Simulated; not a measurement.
# CoI2, r2SCAN: a self-consistent calculation at fixed positions

Program: an electronic-structure code (development build), plane waves with its own PAW datasets. The cell is strained, with displaced atoms. It was generated, and needn't be a real material.

## Input

Lengths are in Å, energies in eV and positions fractional. Keys for the starting density, mixing and convergence are left out.

```yaml
crystal:
  lattice:
    - [1.911178, 3.356037, -0.024071]
    - [-1.965844, 3.387599, -0.036994]
    - [0.021702, -0.059205, 6.544546]
  atoms:
    - { symbol: Co, position: [0.016347, 0.990103, 0.001322] }
    - { symbol: I, position: [0.335194, 0.333242, 0.248638] }
    - { symbol: I, position: [0.676421, 0.669809, 0.756489] }
kpoints:
  mp_grid: { grid: [5, 5, 3], shift: [0.5, 0.5, 0.5] }
magnetization:
  spin_polarized: false
scf:
  occupations: { method: fermi_dirac }
  lower_state_search: "off"
hamiltonian:
  pseudopotentials: { kind: paw }
  xc: r2scan
basis:
  ecutwfc: 500
```

## Result

- Free energy: -20187.3024 eV per cell, -6729.1008 eV per atom (its zero depends on the PAW datasets)
- Energy extrapolated to zero smearing: -20187.2301 eV per cell
- Valence electrons: 51
- k-points at the start of the run: 38
- Spin: not polarised

Electrons near each atom are the smooth valence density's integral over a sphere (radii in Å: Co 1.39, I 1.40). The spheres may overlap, only waves up to 11 Å⁻¹ are summed, and the values aren't ionic charges.

| Atom | Electrons |
|---|---|
| Co 1 | 16.25 |
| I 2 | 15.10 |
| I 3 | 15.11 |

Long-wave Fourier components of the smooth valence density, as the integral over the cell of the density times exp(-iG·r), in electrons:

| h k l | d, Å | Re | Im |
|---|---|---|---|
| 0 0 1 | 6.544 | 16.5 | -0.14 |
| 0 1 0 | 3.384 | 2.36 | 0.93 |
| 1 1 0 | 3.371 | 1.52 | 0.00 |
| 1 0 0 | 3.337 | 2.63 | -0.97 |
| 0 0 2 | 3.272 | -8.51 | 0.48 |
| 0 1 -1 | 3.024 | 30.0 | 1.01 |
| 1 1 -1 | 3.019 | -4.88 | 0.12 |
| 0 1 1 | 2.988 | -5.25 | 1.14 |
| 1 0 -1 | 2.977 | 29.8 | -1.54 |
| 1 1 1 | 2.975 | 29.2 | -1.65 |
| 1 0 1 | 2.969 | -5.36 | -0.46 |
| 0 1 -2 | 2.370 | 19.4 | 1.06 |
| 1 1 -2 | 2.369 | 18.7 | -0.37 |
| 1 0 -2 | 2.340 | 19.0 | -0.98 |

This state isn't known to be the ground state. Spin polarisation was switched off, and a magnetic state may lie much lower.
